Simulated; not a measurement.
# Ba2S4, PBE: a self-consistent calculation at fixed positions

Program: an electronic-structure code (development build), plane waves with its own PAW datasets. The cell is strained, with displaced atoms. It was generated, and needn't be a real material.

## Input

Lengths are in Å, energies in eV and positions fractional. Keys for the starting density, mixing and convergence are left out.

```yaml
crystal:
  lattice:
    - [0.09394, 4.791353, -0.00401]
    - [4.621416, -2.303453, -0.105543]
    - [-0.147874, 2.394912, -7.987773]
  atoms:
    - { symbol: Ba, position: [0.150308, 0.746859, 0.749842] }
    - { symbol: Ba, position: [0.874018, 0.248977, 0.249841] }
    - { symbol: S, position: [0.523601, 0.304429, 0.978763] }
    - { symbol: S, position: [0.199729, 0.200326, 0.514377] }
    - { symbol: S, position: [0.501809, 0.704882, 0.015643] }
    - { symbol: S, position: [0.801244, 0.790544, 0.479707] }
kpoints:
  mp_grid: { grid: [4, 4, 3], shift: [0.0, 0.0, 0.0] }
magnetization:
  spin_polarized: false
scf:
  occupations: { method: cold, width: 0.2663 }
  lower_state_search: "off"
hamiltonian:
  pseudopotentials: { kind: paw }
  xc: pbe
basis:
  ecutwfc: 420
```

## Result

- Free energy: -15515.9591 eV per cell, -2585.9932 eV per atom (its zero depends on the PAW datasets)
- Energy extrapolated to zero smearing: -15515.9591 eV per cell
- Valence electrons: 44
- k-points at the start of the run: 26
- Spin: not polarised

Electrons near each atom are the smooth valence density's integral over a sphere (radii in Å: Ba 1.40, S 1.32). The spheres may overlap, only waves up to 11 Å⁻¹ are summed, and the values aren't ionic charges.

| Atom | Electrons |
|---|---|
| Ba 1 | 7.36 |
| Ba 2 | 7.36 |
| S 3 | 5.41 |
| S 4 | 5.31 |
| S 5 | 5.41 |
| S 6 | 5.31 |

Long-wave Fourier components of the smooth valence density, as its integral over the cell times exp(-iG·r), in electrons:

| h k l | d, Å | Re | Im |
|---|---|---|---|
| 0 1 0 | 4.667 | -0.30 | 0.14 |
| 1 0 0 | 4.180 | 1.64 | 0.09 |
| 1 0 1 | 4.179 | -1.26 | -0.16 |
| 1 -1 1 | 4.058 | 1.81 | -0.59 |
| 1 -1 0 | 4.056 | 1.44 | 0.39 |
| 0 1 -1 | 4.032 | 4.33 | 0.25 |
| 0 1 1 | 4.027 | -13.3 | -0.19 |
| 0 0 2 | 3.994 | 4.39 | 0.52 |
| 1 0 -1 | 3.360 | -14.9 | 1.14 |
| 1 0 2 | 3.359 | -10.8 | 0.69 |
| 1 -1 2 | 3.296 | 14.8 | -0.54 |
| 1 -1 -1 | 3.293 | -10.3 | 0.71 |
| 0 1 -2 | 3.037 | -0.14 | 0.15 |
| 0 1 2 | 3.032 | -0.04 | 0.03 |

This state isn't known to be the ground state.
